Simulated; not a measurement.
# Pd2InCe, LDA: a self-consistent calculation at fixed positions

Program: an electronic-structure code (development build), plane waves with its own PAW datasets. The cell is a known structure type with other elements put in, at an estimated volume. It was generated, and needn't be a real material.

## Input

Lengths are in Å, energies in eV and positions fractional. Keys for the starting density, mixing and convergence are left out.

```yaml
crystal:
  lattice:
    - [0.0, 3.41577976, 3.41577976]
    - [3.41577976, 0.0, 3.41577976]
    - [3.41577976, 3.41577976, 0.0]
  atoms:
    - { symbol: Pd, position: [0.25, 0.25, 0.25], spin: 1, spin_axis: [1.0, 0.0, 0.0] }
    - { symbol: Pd, position: [0.75, 0.75, 0.75], spin: 1, spin_axis: [1.0, 0.0, 0.0] }
    - { symbol: In, position: [0.0, 0.0, 0.0] }
    - { symbol: Ce, position: [0.5, 0.5, 0.5], spin: 1, spin_axis: [1.0, 0.0, 0.0] }
kpoints:
  mp_grid: { grid: [5, 5, 5], shift: [0.0, 0.0, 0.0] }
magnetization:
  noncollinear: true
  spin_orbit: false
  spin_spiral: { q: [0.125, 0.315, -0.44] }
scf:
  occupations: { method: fermi_dirac }
hamiltonian:
  pseudopotentials: { kind: paw }
  xc: lda
basis:
  ecutwfc: 420
```

## Result

- Free energy: -25546.5725 eV per cell, -6386.6431 eV per atom (its zero depends on the PAW datasets)
- Energy extrapolated to zero smearing: -25546.4638 eV per cell
- Valence electrons: 61
- k-points at the start of the run: 63
- Spin: spinor wavefunctions, with every site's spin moment under 0.01 μB

Electrons near each atom are the smooth valence density's integral over a sphere (radii in Å: Pd 1.40, In 1.40, Ce 1.40). The spheres may overlap, only waves up to 11 Å⁻¹ are summed, and the values aren't ionic charges.

| Atom | Electrons |
|---|---|
| Pd 1 | 17.32 |
| Pd 2 | 17.32 |
| In 3 | 11.56 |
| Ce 4 | 9.43 |

Long-wave Fourier components of the smooth valence density, as the integral over the cell of the density times exp(-iG·r), in electrons:

| h k l | d, Å | Re | Im |
|---|---|---|---|
| 0 1 0 | 3.944 | 2.60 | 0.00 |
| 1 0 0 | 3.944 | 2.60 | 0.00 |
| 0 0 1 | 3.944 | 2.60 | 0.00 |
| 1 1 1 | 3.944 | 2.60 | 0.00 |
| 0 1 1 | 3.416 | -11.6 | 0.00 |
| 1 0 1 | 3.416 | -11.6 | 0.00 |
| 1 1 0 | 3.416 | -11.6 | 0.00 |
| 1 -1 0 | 2.415 | 27.8 | 0.00 |
| 0 1 -1 | 2.415 | 27.8 | 0.00 |
| 1 0 -1 | 2.415 | 27.8 | 0.00 |
| 1 1 2 | 2.415 | 27.8 | 0.00 |
| 1 2 1 | 2.415 | 27.8 | 0.00 |
| 2 1 1 | 2.415 | 27.8 | 0.00 |
| 1 -1 1 | 2.060 | 3.22 | 0.00 |

This state isn't known to be the ground state. An open f shell has many self-consistent states, and a run often ends in a higher one.
